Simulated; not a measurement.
# Ge4Mo2, RPBE: a self-consistent calculation at fixed positions

Program: an electronic-structure code (development build), plane waves with its own PAW datasets. The cell is a known structure type with other elements put in, at an estimated volume. It was generated, and needn't be a real material.

## Input

Lengths are in Å, energies in eV and positions fractional. Keys for the starting density, mixing and convergence are left out.

```yaml
crystal:
  lattice:
    - [5.36934208, 0.0, 0.0]
    - [0.0, 6.04232571, 0.0]
    - [0.0, 0.0, 2.90264096]
  atoms:
    - { symbol: Ge, position: [0.18, 0.36, 0.0] }
    - { symbol: Ge, position: [0.82, 0.64, 0.0] }
    - { symbol: Ge, position: [0.68, 0.14, 0.5] }
    - { symbol: Ge, position: [0.32, 0.86, 0.5] }
    - { symbol: Mo, position: [0.0, 0.0, 0.0] }
    - { symbol: Mo, position: [0.5, 0.5, 0.5] }
kpoints:
  mp_grid: { grid: [4, 3, 6], shift: [0.5, 0.5, 0.5] }
magnetization:
  spin_polarized: false
scf:
  occupations: { method: gaussian, width: 0.0418 }
  lower_state_search: "off"
hamiltonian:
  pseudopotentials: { kind: paw }
  xc: rpbe
basis:
  ecutwfc: 420
```

## Result

- Free energy: -27123.1291 eV per cell, -4520.5215 eV per atom (its zero depends on the PAW datasets)
- Energy extrapolated to zero smearing: -27123.1232 eV per cell
- Valence electrons: 84
- k-points at the start of the run: 12
- Spin: not polarised

Electrons near each atom are the smooth valence density's integral over a sphere (radii in Å: Ge 1.40, Mo 1.40). The spheres may overlap, only waves up to 11 Å⁻¹ are summed, and the values aren't ionic charges.

| Atom | Electrons |
|---|---|
| Ge 1 | 13.37 |
| Ge 2 | 13.37 |
| Ge 3 | 13.37 |
| Ge 4 | 13.37 |
| Mo 5 | 13.32 |
| Mo 6 | 13.32 |

Long-wave Fourier components of the smooth valence density, as its integral over the cell times exp(-iG·r), in electrons:

| h k l | d, Å | Re | Im |
|---|---|---|---|
| 1 1 0 | 4.014 | 7.86 | 0.00 |
| 1 -1 0 | 4.014 | 7.86 | 0.00 |
| 0 2 0 | 3.021 | 8.41 | 0.00 |
| 2 0 0 | 2.685 | -9.40 | 0.00 |
| 1 2 0 | 2.633 | 31.8 | 0.00 |
| 1 -2 0 | 2.633 | -31.8 | 0.00 |
| 0 1 1 | 2.616 | -9.33 | 0.00 |
| 0 1 -1 | 2.616 | -9.33 | 0.00 |
| 1 0 1 | 2.553 | 27.7 | 0.00 |
| 1 0 -1 | 2.553 | 27.7 | 0.00 |
| 2 1 0 | 2.453 | -20.1 | 0.00 |
| 2 -1 0 | 2.453 | 20.1 | 0.00 |
| 1 1 1 | 2.352 | -23.0 | 0.00 |
| 1 1 -1 | 2.352 | -23.0 | 0.00 |

This state isn't known to be the ground state.
